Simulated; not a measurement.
# Zn2Ca4N4, PBE: a self-consistent calculation at fixed positions

Program: an electronic-structure code (development build), plane waves with its own PAW datasets. The cell is disordered. It was generated, and needn't be a real material.

## Input

Lengths are in Å, energies in eV and positions fractional. Keys for the starting density, mixing and convergence are left out.

```yaml
crystal:
  lattice:
    - [6.078412, 0.134275, 0.51215]
    - [0.196795, 5.856543, -0.715319]
    - [0.672341, -0.042911, 5.296995]
  atoms:
    - { symbol: Zn, position: [0.270963, 0.591497, 0.524509] }
    - { symbol: Zn, position: [0.453386, 0.138147, 0.410669] }
    - { symbol: Ca, position: [0.873197, 0.861318, 0.794995] }
    - { symbol: Ca, position: [0.686688, 0.362294, 0.77159] }
    - { symbol: Ca, position: [0.226745, 0.162906, 0.995763] }
    - { symbol: Ca, position: [0.728974, 0.638236, 0.298772] }
    - { symbol: "N", position: [0.950138, 0.022996, 0.365403] }
    - { symbol: "N", position: [0.464695, 0.766529, 0.789153] }
    - { symbol: "N", position: [0.261772, 0.591009, 0.109126] }
    - { symbol: "N", position: [0.068705, 0.299802, 0.469142] }
kpoints:
  mp_grid: { grid: [3, 3, 4], shift: [0.5, 0.5, 0.0] }
magnetization:
  spin_polarized: false
scf:
  occupations: { method: fermi_dirac }
  lower_state_search: "off"
hamiltonian:
  pseudopotentials: { kind: paw }
  xc: pbe
basis:
  ecutwfc: 420
```

## Result

- Free energy: -15434.9480 eV per cell, -1543.4948 eV per atom (its zero depends on the PAW datasets)
- Energy extrapolated to zero smearing: -15434.8523 eV per cell
- Valence electrons: 84
- k-points at the start of the run: 19
- Spin: not polarised

Electrons near each atom are the smooth valence density's integral over a sphere (radii in Å: Zn 1.40, Ca 1.40, N 1.02). The spheres may overlap, only waves up to 11 Å⁻¹ are summed, and the values aren't ionic charges.

| Atom | Electrons |
|---|---|
| Zn 1 | 11.23 |
| Zn 2 | 11.06 |
| Ca 3 | 8.52 |
| Ca 4 | 8.56 |
| Ca 5 | 8.50 |
| Ca 6 | 8.45 |
| N 7 | 4.45 |
| N 8 | 4.46 |
| N 9 | 4.36 |
| N 10 | 4.51 |

Long-wave Fourier components of the smooth valence density, as the integral over the cell of the density times exp(-iG·r), in electrons:

| h k l | d, Å | Re | Im |
|---|---|---|---|
| 1 0 0 | 5.951 | -5.39 | -6.46 |
| 0 1 0 | 5.842 | -3.37 | -1.06 |
| 0 0 1 | 5.173 | -13.2 | 1.29 |
| 1 0 1 | 4.404 | -1.82 | 2.60 |
| 1 1 0 | 4.330 | -1.75 | 4.88 |
| 0 1 -1 | 4.165 | 7.46 | 1.90 |
| 1 -1 0 | 4.025 | 8.68 | 0.21 |
| 0 1 1 | 3.635 | 0.81 | 0.44 |
| 1 -1 1 | 3.627 | 5.94 | -7.86 |
| 1 0 -1 | 3.544 | 8.90 | 2.32 |
| 1 1 1 | 3.416 | -1.56 | 2.15 |
| 1 1 -1 | 3.232 | 0.63 | -18.3 |
| 2 0 0 | 2.976 | -11.1 | 6.59 |
| 0 2 0 | 2.921 | -4.50 | -16.3 |

This state isn't known to be the ground state.
